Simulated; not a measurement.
# LiGaF6, a composed functional: a self-consistent calculation at fixed positions

Program: an electronic-structure code (development build), plane waves with its own PAW datasets. The cell is a known structure type with other elements put in, at an estimated volume. It was generated, and needn't be a real material.

## Input

Lengths are in Å, energies in eV and positions fractional. Keys for the starting density, mixing and convergence are left out.

```yaml
crystal:
  lattice:
    - [2.5804, 4.469381, 0.0]
    - [-2.5804, 4.469381, 0.0]
    - [0.0, -2.979587, 4.646199]
  atoms:
    - { symbol: Li, position: [0.5, 0.5, 0.5] }
    - { symbol: Ga, position: [0.0, 0.0, 0.0] }
    - { symbol: F, position: [0.2352, 0.8902, 0.7615] }
    - { symbol: F, position: [0.6361, 0.2352, 0.7615] }
    - { symbol: F, position: [0.8902, 0.6361, 0.7615] }
    - { symbol: F, position: [0.7648, 0.1098, 0.2385] }
    - { symbol: F, position: [0.3639, 0.7648, 0.2385] }
    - { symbol: F, position: [0.1098, 0.3639, 0.2385] }
kpoints:
  mp_grid: { grid: [3, 3, 2], shift: [0, 0, 0] }
magnetization:
  spin_polarized: false
scf:
  occupations: { method: methfessel_paxton, width: 0.07 }
hamiltonian:
  pseudopotentials: { kind: paw }
  xc:
    exchange: hjs_pbesol
    correlation: pbesol
    exx: { coeff: 0.163, omega: 0.17 }
basis:
  ecutwfc: 420
```

## Result

The hybrid ran on the mesh above. Its free energy and density were then corrected to a 4×4×4 mesh, by adding the change that a PBEsol run showed between the two meshes.

- Free energy: -8761.4212 eV per cell, -1095.1776 eV per atom (its zero depends on the PAW datasets)
- Valence electrons: 58
- k-points at the start of the run: 10
- Spin: not polarised

Electrons near each atom are the smooth valence density's integral over a sphere (radii in Å: Li 1.40, Ga 1.40, F 0.96). The spheres may overlap, only waves up to 11 Å⁻¹ are summed, and the values aren't ionic charges.

| Atom | Electrons |
|---|---|
| Li 1 | 3.01 |
| Ga 2 | 13.11 |
| F 3 | 6.59 |
| F 4 | 6.58 |
| F 5 | 6.58 |
| F 6 | 6.59 |
| F 7 | 6.58 |
| F 8 | 6.58 |

Long-wave Fourier components of the smooth valence density, as its integral over the cell times exp(-iG·r), in electrons:

| h k l | d, Å | Re | Im |
|---|---|---|---|
| 0 0 1 | 4.646 | 11.1 | 0.00 |
| 1 1 -1 | 4.256 | 10.7 | 0.00 |
| 0 1 0 | 4.256 | 10.8 | 0.00 |
| 1 0 0 | 4.256 | 10.7 | 0.00 |
| 1 1 0 | 3.762 | 16.7 | 0.00 |
| 0 1 -1 | 3.762 | 16.7 | 0.00 |
| 1 0 -1 | 3.762 | 16.7 | 0.00 |
| 1 1 -2 | 2.748 | 6.43 | 0.00 |
| 0 1 1 | 2.748 | 6.47 | 0.00 |
| 1 0 1 | 2.748 | 6.34 | 0.00 |
| 1 2 -1 | 2.580 | -3.83 | 0.00 |
| 1 -1 0 | 2.580 | -3.88 | 0.00 |
| 2 1 -1 | 2.580 | -3.78 | 0.00 |
| 1 1 1 | 2.365 | 4.77 | 0.00 |

This state isn't known to be the ground state.
